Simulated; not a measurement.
# Re2K2Ge2, r2SCAN: a self-consistent calculation at fixed positions

Program: an electronic-structure code (development build), plane waves with its own PAW datasets. The cell is a known structure type with other elements put in, at an estimated volume. It was generated, and needn't be a real material.

## Input

Lengths are in Å, energies in eV and positions fractional. Keys for the starting density, mixing and convergence are left out.

```yaml
crystal:
  lattice:
    - [4.54437705, 0.0, 0.0]
    - [0.0, 4.54437705, 0.0]
    - [0.0, 0.0, 7.75678052]
  atoms:
    - { symbol: Re, position: [0.0, 0.0, 0.0] }
    - { symbol: Re, position: [0.5, 0.5, 0.0] }
    - { symbol: K, position: [0.5, 0.0, 0.661] }
    - { symbol: K, position: [0.0, 0.5, 0.339] }
    - { symbol: Ge, position: [0.5, 0.0, 0.205] }
    - { symbol: Ge, position: [0.0, 0.5, 0.795] }
kpoints:
  mp_grid: { grid: [4, 4, 3], shift: [0.5, 0.5, 0.5] }
magnetization:
  spin_polarized: false
scf:
  occupations: { method: fermi_dirac }
  lower_state_search: "off"
hamiltonian:
  pseudopotentials: { kind: paw }
  xc: r2scan
basis:
  ecutwfc: 500
```

## Result

- Free energy: -33448.6242 eV per cell, -5574.7707 eV per atom (its zero depends on the PAW datasets)
- Energy extrapolated to zero smearing: -33448.4949 eV per cell
- Valence electrons: 76
- k-points at the start of the run: 6
- Spin: not polarised

Electrons near each atom are the smooth valence density's integral over a sphere (radii in Å: Re 1.40, K 1.40, Ge 1.40). The spheres may overlap, only waves up to 11 Å⁻¹ are summed, and the values aren't ionic charges.

| Atom | Electrons |
|---|---|
| Re 1 | 13.21 |
| Re 2 | 13.21 |
| K 3 | 7.86 |
| K 4 | 7.86 |
| Ge 5 | 12.90 |
| Ge 6 | 12.90 |

Long-wave Fourier components of the smooth valence density, as its integral over the cell times exp(-iG·r), in electrons:

| h k l | d, Å | Re | Im |
|---|---|---|---|
| 0 0 1 | 7.757 | 26.1 | 0.00 |
| 0 1 1 | 3.921 | 0.00 | -10.9 |
| 0 1 -1 | 3.921 | 0.00 | 10.9 |
| 1 0 1 | 3.921 | 0.00 | 10.9 |
| 1 0 -1 | 3.921 | 0.00 | -10.9 |
| 0 0 2 | 3.878 | -3.70 | 0.00 |
| 1 1 0 | 3.213 | -13.3 | 0.00 |
| 1 -1 0 | 3.213 | -13.3 | 0.00 |
| 1 1 1 | 2.969 | 16.2 | 0.00 |
| 1 1 -1 | 2.969 | 16.2 | 0.00 |
| 1 -1 1 | 2.969 | 16.2 | 0.00 |
| 1 -1 -1 | 2.969 | 16.2 | 0.00 |
| 0 1 2 | 2.950 | 0.00 | -19.1 |
| 0 1 -2 | 2.950 | 0.00 | 19.1 |

This state isn't known to be the ground state.
